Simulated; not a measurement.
# I4Tl2Ag2, a composed functional: a self-consistent calculation at fixed positions

Program: an electronic-structure code (development build), plane waves with its own PAW datasets. The cell is a known structure type with other elements put in, at an estimated volume, with no exact symmetry. It was generated, and needn't be a real material.

## Input

Lengths are in Å, energies in eV and positions fractional. Keys for the starting density, mixing and convergence are left out.

```yaml
crystal:
  lattice:
    - [-4.2479575, 4.21751589, 3.90257425]
    - [4.20466014, -4.21609353, 3.85388401]
    - [4.33457039, 4.30270641, -3.90102579]
  atoms:
    - { symbol: I, position: [0.720583, 0.202803, 0.899969] }
    - { symbol: I, position: [0.178019, 0.309783, 0.508071] }
    - { symbol: I, position: [0.314977, 0.830946, 0.135018] }
    - { symbol: I, position: [0.805237, 0.680724, 0.47076] }
    - { symbol: Tl, position: [0.266438, 0.277937, 0.013543] }
    - { symbol: Tl, position: [0.756287, 0.747992, 0.990699] }
    - { symbol: Ag, position: [0.238091, 0.721734, 0.501199] }
    - { symbol: Ag, position: [0.780437, 0.262294, 0.520106] }
kpoints:
  mp_grid: { grid: [3, 3, 3], shift: [0.0, 0.0, 0.5] }
magnetization:
  spin_polarized: false
scf:
  occupations: { method: cold, width: 0.0345 }
  lower_state_search: "off"
hamiltonian:
  pseudopotentials: { kind: paw }
  xc:
    exchange: { pbe: { weight: 1.0, kappa: 0.717, mu: 0.1172 } }
    correlation: pbe
basis:
  ecutwfc: 420
```

## Result

- Free energy: -67213.0241 eV per cell, -8401.6280 eV per atom (its zero depends on the PAW datasets)
- Energy extrapolated to zero smearing: -67213.0241 eV per cell
- Valence electrons: 132
- k-points at the start of the run: 14
- Spin: not polarised

Electrons near each atom are the smooth valence density's integral over a sphere (radii in Å: I 1.40, Tl 1.40, Ag 1.40). The spheres may overlap, only waves up to 11 Å⁻¹ are summed, and the values aren't ionic charges.

| Atom | Electrons |
|---|---|
| I 1 | 15.02 |
| I 2 | 15.07 |
| I 3 | 15.02 |
| I 4 | 15.04 |
| Tl 5 | 11.11 |
| Tl 6 | 11.10 |
| Ag 7 | 17.86 |
| Ag 8 | 17.88 |

Long-wave Fourier components of the smooth valence density, as its integral over the cell times exp(-iG·r), in electrons:

| h k l | d, Å | Re | Im |
|---|---|---|---|
| 0 0 1 | 6.093 | -19.9 | -2.36 |
| 1 -1 0 | 5.970 | -21.1 | 4.50 |
| 1 0 -1 | 5.773 | -3.55 | 0.08 |
| 1 0 0 | 5.737 | 6.61 | 1.36 |
| 0 1 -1 | 5.734 | 0.46 | -0.07 |
| 0 1 0 | 5.709 | -6.36 | -1.59 |
| 1 -1 -1 | 4.269 | 16.2 | -1.95 |
| 1 -1 1 | 4.260 | 7.93 | -4.75 |
| 1 1 -1 | 3.878 | 2.77 | -1.55 |
| 1 0 -2 | 3.461 | 36.3 | 1.14 |
| 0 1 -2 | 3.450 | -23.0 | -1.93 |
| 1 0 1 | 3.437 | -31.9 | 4.28 |
| 0 1 1 | 3.434 | 33.7 | -3.14 |
| 2 -1 -1 | 3.416 | -29.6 | -0.40 |

This state isn't known to be the ground state.
